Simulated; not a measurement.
# SrGa4, PBE0 with spin-orbit coupling: a self-consistent calculation at fixed positions

Program: an electronic-structure code (development build), plane waves with its own PAW datasets. The cell is strained, with displaced atoms. It was generated, and needn't be a real material.

## Input

Lengths are in Å, energies in eV and positions fractional. Keys for the starting density, mixing and convergence are left out.

```yaml
crystal:
  lattice:
    - [-0.024516, 4.600809, -0.006591]
    - [4.591555, -0.024516, 0.095503]
    - [2.167904, 2.296126, -5.518838]
  atoms:
    - { symbol: Sr, position: [0.012628, 0.002724, 0.984378] }
    - { symbol: Ga, position: [0.376616, 0.387879, 0.229716] }
    - { symbol: Ga, position: [0.610612, 0.611695, 0.762553] }
    - { symbol: Ga, position: [0.772532, 0.256259, 0.496887] }
    - { symbol: Ga, position: [0.242751, 0.739161, 0.496207] }
kpoints:
  mp_grid: { grid: [3, 3, 2], shift: [0, 0, 0] }
magnetization:
  noncollinear: true
  spin_orbit: true
scf:
  occupations: { method: fermi_dirac, width: 0.0114 }
hamiltonian:
  pseudopotentials: { kind: paw_fr }
  xc: pbe0
basis:
  ecutwfc: 420
```

## Result

The hybrid ran on the mesh above. Its free energy and density were then corrected to a 4×4×3 mesh, by adding the change that a PBE run showed between the two meshes.

- Free energy: -18679.1311 eV per cell, -3735.8262 eV per atom (its zero depends on the PAW datasets)
- Valence electrons: 62
- k-points at the start of the run: 10
- Spin: spinor wavefunctions, with every site's spin moment under 0.01 μB

Electrons near each atom are the smooth valence density's integral over a sphere (radii in Å: Sr 1.40, Ga 1.40). The spheres may overlap, only waves up to 11 Å⁻¹ are summed, and the values aren't ionic charges.

| Atom | Electrons |
|---|---|
| Sr 1 | 7.94 |
| Ga 2 | 11.99 |
| Ga 3 | 11.99 |
| Ga 4 | 11.89 |
| Ga 5 | 11.89 |

Long-wave Fourier components of the smooth valence density, as its integral over the cell times exp(-iG·r), in electrons:

| h k l | d, Å | Re | Im |
|---|---|---|---|
| 0 0 1 | 5.560 | -13.1 | 0.30 |
| 0 1 0 | 4.305 | -11.1 | -0.15 |
| 1 0 1 | 4.255 | -11.5 | -0.85 |
| 1 0 0 | 4.247 | -7.47 | -1.24 |
| 0 1 1 | 4.181 | -7.88 | 0.16 |
| 1 -1 0 | 3.266 | 4.96 | 1.61 |
| 1 1 1 | 3.232 | 5.03 | 1.48 |
| 0 1 -1 | 2.944 | 15.6 | -0.76 |
| 1 0 2 | 2.890 | 16.5 | 1.43 |
| 1 0 -1 | 2.883 | 13.2 | -0.48 |
| 1 -1 1 | 2.856 | 24.4 | -0.41 |
| 1 1 0 | 2.828 | 24.0 | -0.90 |
| 0 1 2 | 2.826 | 13.9 | 1.24 |
| 0 0 2 | 2.780 | 4.34 | 0.74 |

This state isn't known to be the ground state.
